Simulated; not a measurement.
# Ru2Br6, a composed functional: a self-consistent calculation at fixed positions

Program: an electronic-structure code (development build), plane waves with its own PAW datasets. The cell is a crystal's, with a point defect. It was generated, and needn't be a real material.

## Input

Lengths are in Å, energies in eV and positions fractional. Keys for the starting density, mixing and convergence are left out.

```yaml
crystal:
  lattice:
    - [6.753017, -0.028298, 0.041074]
    - [-3.401016, 5.8044, 0.029461]
    - [0.037107, 0.052155, 6.009341]
  atoms:
    - { symbol: Ru, position: [0.007434, 0.983441, 0.997495] }
    - { symbol: Br, position: [0.994677, 0.991569, 0.508356] }
    - { symbol: Br, position: [0.333151, 0.319717, 0.258484] }
    - { symbol: Br, position: [0.984246, 0.304626, 0.750527] }
    - { symbol: Br, position: [0.679147, 0.992219, 0.241253] }
    - { symbol: Br, position: [0.709747, 0.684051, 0.734341] }
    - { symbol: Ru, position: [0.009909, 0.692296, 0.243944] }
    - { symbol: Br, position: [0.312134, 0.004451, 0.741056] }
kpoints:
  mp_grid: { grid: [2, 2, 2], shift: [0, 0, 0] }
magnetization:
  spin_polarized: false
scf:
  occupations: { method: fermi_dirac }
hamiltonian:
  pseudopotentials: { kind: paw }
  xc:
    exchange: pbe
    correlation: pbe
    exx: { coeff: 0.264, omega: 0.185 }
basis:
  ecutwfc: 420
```

## Result

The hybrid ran on the mesh above. Its free energy and density were then corrected to a 3×3×3 mesh, by adding the change that a PBE run showed between the two meshes.

- Free energy: -28464.5805 eV per cell, -3558.0726 eV per atom (its zero depends on the PAW datasets)
- Valence electrons: 74
- k-points at the start of the run: 8
- Spin: not polarised

Electrons near each atom are the smooth valence density's integral over a sphere (radii in Å: Ru 1.40, Br 1.40). The spheres may overlap, only waves up to 11 Å⁻¹ are summed, and the values aren't ionic charges.

| Atom | Electrons |
|---|---|
| Ru 1 | 15.00 |
| Br 2 | 6.14 |
| Br 3 | 6.00 |
| Br 4 | 6.13 |
| Br 5 | 6.01 |
| Br 6 | 6.07 |
| Ru 7 | 14.70 |
| Br 8 | 6.07 |

Long-wave Fourier components of the smooth valence density, as its integral over the cell times exp(-iG·r), in electrons:

| h k l | d, Å | Re | Im |
|---|---|---|---|
| 0 0 1 | 6.008 | 8.25 | -7.75 |
| 1 -1 0 | 5.855 | 17.7 | -11.0 |
| 1 0 0 | 5.811 | 29.7 | -0.38 |
| 0 1 0 | 5.789 | 18.7 | 9.39 |
| 1 0 1 | 4.218 | 7.53 | -6.25 |
| 0 1 1 | 4.206 | 15.9 | 4.44 |
| 1 -1 1 | 4.197 | 0.27 | 1.65 |
| 1 -1 -1 | 4.189 | 13.5 | -4.92 |
| 1 0 -1 | 4.137 | 9.73 | 5.28 |
| 0 1 -1 | 4.133 | 0.02 | -1.76 |
| 2 -1 0 | 3.376 | -0.06 | -8.29 |
| 1 -2 0 | 3.363 | -2.00 | 2.16 |
| 1 1 0 | 3.338 | 2.32 | 8.36 |
| 0 0 2 | 3.004 | -11.6 | -1.65 |

This state isn't known to be the ground state.
